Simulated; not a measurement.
# Ag2Ba2Sb2, PBE: a self-consistent calculation at fixed positions

Program: an electronic-structure code (development build), plane waves with its own PAW datasets. The cell is a crystal's, with a point defect. It was generated, and needn't be a real material.

## Input

Lengths are in Å, energies in eV and positions fractional. Keys for the starting density, mixing and convergence are left out.

```yaml
crystal:
  lattice:
    - [2.390267, 4.217038, -0.028217]
    - [-2.391951, 4.218011, -0.039501]
    - [0.021408, -0.074176, 9.094317]
  atoms:
    - { symbol: Ag, position: [0.031482, 0.982605, 0.986585] }
    - { symbol: Ba, position: [0.994983, 0.024302, 0.506976] }
    - { symbol: Sb, position: [0.335416, 0.312618, 0.737061] }
    - { symbol: Sb, position: [0.64957, 0.687531, 0.225755] }
    - { symbol: Ba, position: [0.315985, 0.328991, 0.236421] }
    - { symbol: Ag, position: [0.704504, 0.632941, 0.748027] }
kpoints:
  mp_grid: { grid: [4, 4, 2], shift: [0.0, 0.5, 0.5] }
magnetization:
  spin_polarized: false
scf:
  occupations: { method: fermi_dirac, width: 0.02 }
  lower_state_search: "off"
hamiltonian:
  pseudopotentials: { kind: paw }
  xc: pbe
basis:
  ecutwfc: 420
```

## Result

- Free energy: -40048.6033 eV per cell, -6674.7672 eV per atom (its zero depends on the PAW datasets)
- Energy extrapolated to zero smearing: -40048.6033 eV per cell
- Valence electrons: 88
- k-points at the start of the run: 16
- Spin: not polarised

Electrons near each atom are the smooth valence density's integral over a sphere (radii in Å: Ag 1.40, Ba 1.40, Sb 1.40). The spheres may overlap, only waves up to 11 Å⁻¹ are summed, and the values aren't ionic charges.

| Atom | Electrons |
|---|---|
| Ag 1 | 17.81 |
| Ba 2 | 7.39 |
| Sb 3 | 13.14 |
| Sb 4 | 13.44 |
| Ba 5 | 7.69 |
| Ag 6 | 18.07 |

Long-wave Fourier components of the smooth valence density, as the integral over the cell of the density times exp(-iG·r), in electrons:

| h k l | d, Å | Re | Im |
|---|---|---|---|
| 0 0 1 | 9.093 | 10.9 | 11.4 |
| 0 0 2 | 4.547 | -23.1 | -4.85 |
| 1 1 0 | 4.217 | -3.27 | -11.4 |
| 0 1 0 | 4.161 | -0.86 | 7.40 |
| 1 0 0 | 4.159 | 1.53 | 6.29 |
| 1 1 -1 | 3.850 | 10.2 | 1.75 |
| 1 1 1 | 3.802 | 8.20 | -6.32 |
| 0 1 -1 | 3.801 | 5.02 | 10.2 |
| 1 0 -1 | 3.788 | 9.45 | -1.57 |
| 1 0 1 | 3.777 | 8.15 | -1.47 |
| 0 1 1 | 3.766 | 13.6 | -2.00 |
| 1 1 -2 | 3.117 | 36.1 | 2.13 |
| 0 1 -2 | 3.088 | 32.7 | -9.29 |
| 1 0 -2 | 3.075 | 29.5 | -15.3 |

This state isn't known to be the ground state.
